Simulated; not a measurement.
# Ni4H4Sn4Ce4, PBE: a self-consistent calculation at fixed positions

Program: an electronic-structure code (development build), plane waves with its own PAW datasets. The cell is strained, with displaced atoms. It was generated, and needn't be a real material.

## Input

Lengths are in Å, energies in eV and positions fractional. Keys for the starting density, mixing and convergence are left out.

```yaml
crystal:
  lattice:
    - [7.321663, 0.064173, -0.168888]
    - [0.074883, 8.607595, -0.115475]
    - [-0.102621, -0.06013, 4.229662]
  atoms:
    - { symbol: Ni, position: [0.786141, 0.892801, 0.240951] }
    - { symbol: Ni, position: [0.210096, 0.101577, 0.719026] }
    - { symbol: Ni, position: [0.707628, 0.401495, 0.725758] }
    - { symbol: Ni, position: [0.288136, 0.60283, 0.220999] }
    - { symbol: H, position: [0.432907, 0.080687, 0.771221] }
    - { symbol: H, position: [0.569366, 0.918844, 0.2634] }
    - { symbol: H, position: [0.068285, 0.576741, 0.260718] }
    - { symbol: H, position: [0.930024, 0.423996, 0.77757] }
    - { symbol: Sn, position: [0.673806, 0.57899, 0.260041] }
    - { symbol: Sn, position: [0.328561, 0.427975, 0.763434] }
    - { symbol: Sn, position: [0.829014, 0.070481, 0.761332] }
    - { symbol: Sn, position: [0.174192, 0.923126, 0.261171] }
    - { symbol: Ce, position: [0.014814, 0.307146, 0.213837] }
    - { symbol: Ce, position: [0.98472, 0.690064, 0.70989] }
    - { symbol: Ce, position: [0.492908, 0.804593, 0.710777] }
    - { symbol: Ce, position: [0.512422, 0.18938, 0.206682] }
kpoints:
  mp_grid: { grid: [3, 2, 4], shift: [0.0, 0.5, 0.0] }
magnetization:
  spin_polarized: false
scf:
  occupations: { method: fermi_dirac }
  lower_state_search: "off"
hamiltonian:
  pseudopotentials: { kind: paw }
  xc: pbe
basis:
  ecutwfc: 420
```

## Result

- Free energy: -73829.6656 eV per cell, -4614.3541 eV per atom (its zero depends on the PAW datasets)
- Energy extrapolated to zero smearing: -73829.2471 eV per cell
- Valence electrons: 180
- k-points at the start of the run: 12
- Spin: not polarised

Electrons near each atom are the smooth valence density's integral over a sphere (radii in Å: Ni 1.38, H 0.66, Sn 1.40, Ce 1.40). The spheres may overlap, only waves up to 11 Å⁻¹ are summed, and the values aren't ionic charges.

| Atom | Electrons |
|---|---|
| Ni 1 | 17.77 |
| Ni 2 | 17.74 |
| Ni 3 | 17.70 |
| Ni 4 | 17.75 |
| H 5 | 0.71 |
| H 6 | 0.70 |
| H 7 | 0.69 |
| H 8 | 0.70 |
| Sn 9 | 12.43 |
| Sn 10 | 12.40 |
| Sn 11 | 12.40 |
| Sn 12 | 12.38 |
| Ce 13 | 9.36 |
| Ce 14 | 9.38 |
| Ce 15 | 9.38 |
| Ce 16 | 9.38 |

Long-wave Fourier components of the smooth valence density, as its integral over the cell times exp(-iG·r), in electrons:

| h k l | d, Å | Re | Im |
|---|---|---|---|
| 0 1 0 | 8.604 | -0.50 | 1.92 |
| 1 0 0 | 7.315 | -0.52 | 0.34 |
| 1 1 0 | 5.619 | 15.5 | -0.31 |
| 1 -1 0 | 5.528 | 18.3 | 0.07 |
| 0 2 0 | 4.302 | 22.3 | -0.62 |
| 0 0 1 | 4.225 | -1.29 | -0.19 |
| 0 1 -1 | 3.834 | -33.7 | -1.78 |
| 0 1 1 | 3.753 | 29.8 | -2.59 |
| 1 0 -1 | 3.735 | -0.71 | -1.15 |
| 1 2 0 | 3.735 | -28.0 | -0.65 |
| 1 -2 0 | 3.682 | 27.8 | -0.25 |
| 2 0 0 | 3.657 | -47.7 | -1.30 |
| 1 0 1 | 3.586 | -1.08 | -1.48 |
| 1 1 -1 | 3.467 | -16.1 | 7.48 |

This state isn't known to be the ground state.
